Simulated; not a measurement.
# Ba3Bi3Na3, PBE: a self-consistent calculation at fixed positions

Program: an electronic-structure code (development build), plane waves with its own PAW datasets. The cell matches entry 1535327 of the Crystallography Open Database, at 1.028 times its volume per atom.

## Input

Lengths are in Å, energies in eV and positions fractional. Keys for the starting density, mixing and convergence are left out.

```yaml
crystal:
  lattice:
    - [4.334694, 7.507906, 0.0]
    - [-4.334694, 7.507906, 0.0]
    - [0.0, 0.0, 5.137452]
  atoms:
    - { symbol: Ba, position: [0.4195, 0.5805, 0.0] }
    - { symbol: Ba, position: [0.5805, 0.0, 0.0] }
    - { symbol: Ba, position: [0.0, 0.4195, 0.0] }
    - { symbol: Bi, position: [0.0, 0.0, 0.0] }
    - { symbol: Na, position: [0.241, 0.0, 0.5] }
    - { symbol: Na, position: [0.0, 0.759, 0.5] }
    - { symbol: Na, position: [0.759, 0.241, 0.5] }
    - { symbol: Bi, position: [0.6667, 0.6666, 0.5] }
    - { symbol: Bi, position: [0.3333, 0.3334, 0.5] }
kpoints:
  mp_grid: { grid: [3, 3, 4], shift: [0.0, 0.0, 0.0] }
magnetization:
  spin_polarized: false
scf:
  occupations: { method: fermi_dirac }
  lower_state_search: "off"
hamiltonian:
  pseudopotentials: { kind: paw }
  xc: pbe
basis:
  ecutwfc: 420
```

## Result

- Free energy: -59504.6087 eV per cell, -6611.6232 eV per atom (its zero depends on the PAW datasets)
- Energy extrapolated to zero smearing: -59504.6033 eV per cell
- Valence electrons: 102
- k-points at the start of the run: 12
- Spin: not polarised

Electrons near each atom are the smooth valence density's integral over a sphere (radii in Å: Ba 1.40, Bi 1.40, Na 1.40). The spheres may overlap, only waves up to 11 Å⁻¹ are summed, and the values aren't ionic charges.

| Atom | Electrons |
|---|---|
| Ba 1 | 7.35 |
| Ba 2 | 7.35 |
| Ba 3 | 7.35 |
| Bi 4 | 12.94 |
| Na 5 | 8.26 |
| Na 6 | 8.27 |
| Na 7 | 8.27 |
| Bi 8 | 12.96 |
| Bi 9 | 12.96 |

Long-wave Fourier components of the smooth valence density, as its integral over the cell times exp(-iG·r), in electrons:

| h k l | d, Å | Re | Im |
|---|---|---|---|
| 0 1 0 | 7.508 | 3.23 | 0.00 |
| 1 1 0 | 7.508 | 3.24 | 0.00 |
| 1 0 0 | 7.508 | 3.24 | 0.00 |
| 0 0 1 | 5.138 | -16.0 | 0.00 |
| 1 2 0 | 4.335 | 19.3 | -3.93 |
| 1 -1 0 | 4.335 | 19.3 | -3.93 |
| 2 1 0 | 4.335 | 19.3 | 3.93 |
| 0 1 1 | 4.240 | 9.08 | 0.00 |
| 0 1 -1 | 4.240 | 9.08 | 0.00 |
| 1 0 1 | 4.240 | 9.07 | 0.00 |
| 1 0 -1 | 4.240 | 9.07 | 0.00 |
| 1 1 1 | 4.240 | 9.07 | 0.00 |
| 1 1 -1 | 4.240 | 9.07 | 0.00 |
| 0 2 0 | 3.754 | 2.76 | 0.00 |

This state isn't known to be the ground state.
